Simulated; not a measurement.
# CrN, a composed functional: a self-consistent calculation at fixed positions

Program: an electronic-structure code (development build), plane waves with its own PAW datasets. The cell is a known structure type with other elements put in, at an estimated volume. It was generated, and needn't be a real material.

## Input

Lengths are in Å, energies in eV and positions fractional. Keys for the starting density, mixing and convergence are left out.

```yaml
crystal:
  lattice:
    - [0.0, 2.077681, 2.077681]
    - [2.077681, 0.0, 2.077681]
    - [2.077681, 2.077681, 0.0]
  atoms:
    - { symbol: Cr, position: [0.5, 0.5, 0.5], spin: 3.0 }
    - { symbol: "N", position: [0.0, 0.0, 0.0] }
kpoints:
  mp_grid: { grid: [7, 7, 7], shift: [0, 0, 0] }
magnetization:
  spin_polarized: true
scf:
  occupations: { method: fermi_dirac, width: 0.0184 }
hamiltonian:
  pseudopotentials: { kind: paw }
  xc: { preset: r2scan0, exx: 0.203 }
basis:
  ecutwfc: 500
```

## Result

- Free energy: -3767.6664 eV per cell, -1883.8332 eV per atom (its zero depends on the PAW datasets)
- Energy extrapolated to zero smearing: -3767.6664 eV per cell
- Valence electrons: 19
- k-points at the start of the run: 20
- Spin: collinear
- Total spin moment of the cell: about 3.0 μB

Electrons near each atom are the smooth valence density's integral over a sphere (radii in Å: Cr 1.40, N 1.02). The spheres may overlap, only waves up to 11 Å⁻¹ are summed, and the values aren't ionic charges. The spin moments are the program's own, from other spheres that don't overlap.

| Atom | Electrons | Spin moment, μB |
|---|---|---|
| Cr 1 | 13.94 | 2.52 |
| N 2 | 5.12 | 0.07 |

Long-wave Fourier components of the smooth valence density, as its integral over the cell times exp(-iG·r), in electrons:

| h k l | d, Å | Re | Im |
|---|---|---|---|
| 0 0 1 | 2.399 | -5.11 | 0.00 |
| 0 1 0 | 2.399 | -5.11 | 0.00 |
| 1 0 0 | 2.399 | -5.11 | 0.00 |
| 1 1 1 | 2.399 | -5.11 | 0.00 |
| 0 1 1 | 2.078 | 9.15 | 0.00 |
| 1 0 1 | 2.078 | 9.15 | 0.00 |
| 1 1 0 | 2.078 | 9.15 | 0.00 |
| 0 1 -1 | 1.469 | 5.30 | 0.00 |
| 1 0 -1 | 1.469 | 5.30 | 0.00 |
| 1 1 2 | 1.469 | 5.30 | 0.00 |
| 1 -1 0 | 1.469 | 5.30 | 0.00 |
| 1 2 1 | 1.469 | 5.30 | 0.00 |
| 2 1 1 | 1.469 | 5.30 | 0.00 |
| 0 1 2 | 1.253 | -2.63 | 0.00 |

This state isn't known to be the ground state. A hybrid can settle in a wrong state on a partly filled d or f shell, so these values are doubtful.
